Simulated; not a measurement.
# Bi4Pr2Au2Na2Se, a composed functional: a self-consistent calculation at fixed positions

Program: an electronic-structure code (development build), plane waves with its own PAW datasets. The cell is a stack of two films. It was generated, and needn't be a real material.

## Input

Lengths are in Å, energies in eV and positions fractional. Keys for the starting density, mixing and convergence are left out.

```yaml
crystal:
  lattice:
    - [4.865421, 0.012567, -0.041031]
    - [-0.012567, -4.828619, -0.062894]
    - [-0.118334, 0.181389, 13.966972]
  atoms:
    - { symbol: Bi, position: [0.280351, 0.914383, 0.306901] }
    - { symbol: Bi, position: [0.746055, 0.425239, 0.575327] }
    - { symbol: Pr, position: [0.700064, 0.381347, 0.279452] }
    - { symbol: Pr, position: [0.230856, 0.914553, 0.590808] }
    - { symbol: Bi, position: [0.222812, 0.403377, 0.113739] }
    - { symbol: Bi, position: [0.648679, 0.894878, 0.094615] }
    - { symbol: Au, position: [0.179011, 0.437791, 0.422937] }
    - { symbol: Au, position: [0.701208, 0.953081, 0.436079] }
    - { symbol: Na, position: [0.835329, 0.774885, 0.929526] }
    - { symbol: Na, position: [0.31382, 0.303508, 0.92336] }
    - { symbol: Se, position: [0.828709, 0.342454, 0.796013] }
kpoints:
  mp_grid: { grid: [4, 4, 2], shift: [0.5, 0.0, 0.5] }
magnetization:
  spin_polarized: false
scf:
  occupations: { method: fermi_dirac, width: 0.0426 }
  lower_state_search: "off"
hamiltonian:
  pseudopotentials: { kind: paw }
  xc:
    exchange: { pbe: { weight: 1.0, kappa: 0.824, mu: 0.1272 } }
    correlation: pbe
basis:
  ecutwfc: 420
```

## Result

- Free energy: -96966.8446 eV per cell, -8815.1677 eV per atom (its zero depends on the PAW datasets)
- Energy extrapolated to zero smearing: -96966.6957 eV per cell
- Valence electrons: 158
- k-points at the start of the run: 16
- Spin: not polarised

Electrons near each atom are the smooth valence density's integral over a sphere (radii in Å: Bi 1.40, Pr 1.40, Au 1.40, Na 1.40, Se 1.40). The spheres may overlap, only waves up to 11 Å⁻¹ are summed, and the values aren't ionic charges.

| Atom | Electrons |
|---|---|
| Bi 1 | 12.91 |
| Bi 2 | 12.83 |
| Pr 3 | 10.42 |
| Pr 4 | 10.31 |
| Bi 5 | 12.88 |
| Bi 6 | 12.87 |
| Au 7 | 17.81 |
| Au 8 | 17.85 |
| Na 9 | 8.42 |
| Na 10 | 8.33 |
| Se 11 | 14.87 |

Long-wave Fourier components of the smooth valence density, as its integral over the cell times exp(-iG·r), in electrons:

| h k l | d, Å | Re | Im |
|---|---|---|---|
| 0 0 1 | 13.962 | -21.0 | -23.1 |
| 0 0 2 | 6.981 | 18.3 | 15.0 |
| 1 0 0 | 4.865 | 0.48 | 10.4 |
| 0 1 0 | 4.827 | -8.15 | -13.0 |
| 0 0 3 | 4.654 | -9.50 | -11.3 |
| 1 0 -1 | 4.618 | 14.2 | -12.1 |
| 0 1 -1 | 4.599 | -12.6 | 8.00 |
| 1 0 1 | 4.570 | -18.8 | 13.4 |
| 0 1 1 | 4.526 | 5.64 | -10.1 |
| 1 0 -2 | 4.024 | -0.08 | -9.18 |
| 0 1 -2 | 4.020 | -0.57 | 11.1 |
| 1 0 2 | 3.960 | -3.76 | 4.82 |
| 0 1 2 | 3.923 | 11.0 | 10.6 |
| 0 0 4 | 3.490 | -20.4 | -8.65 |

This state isn't known to be the ground state.
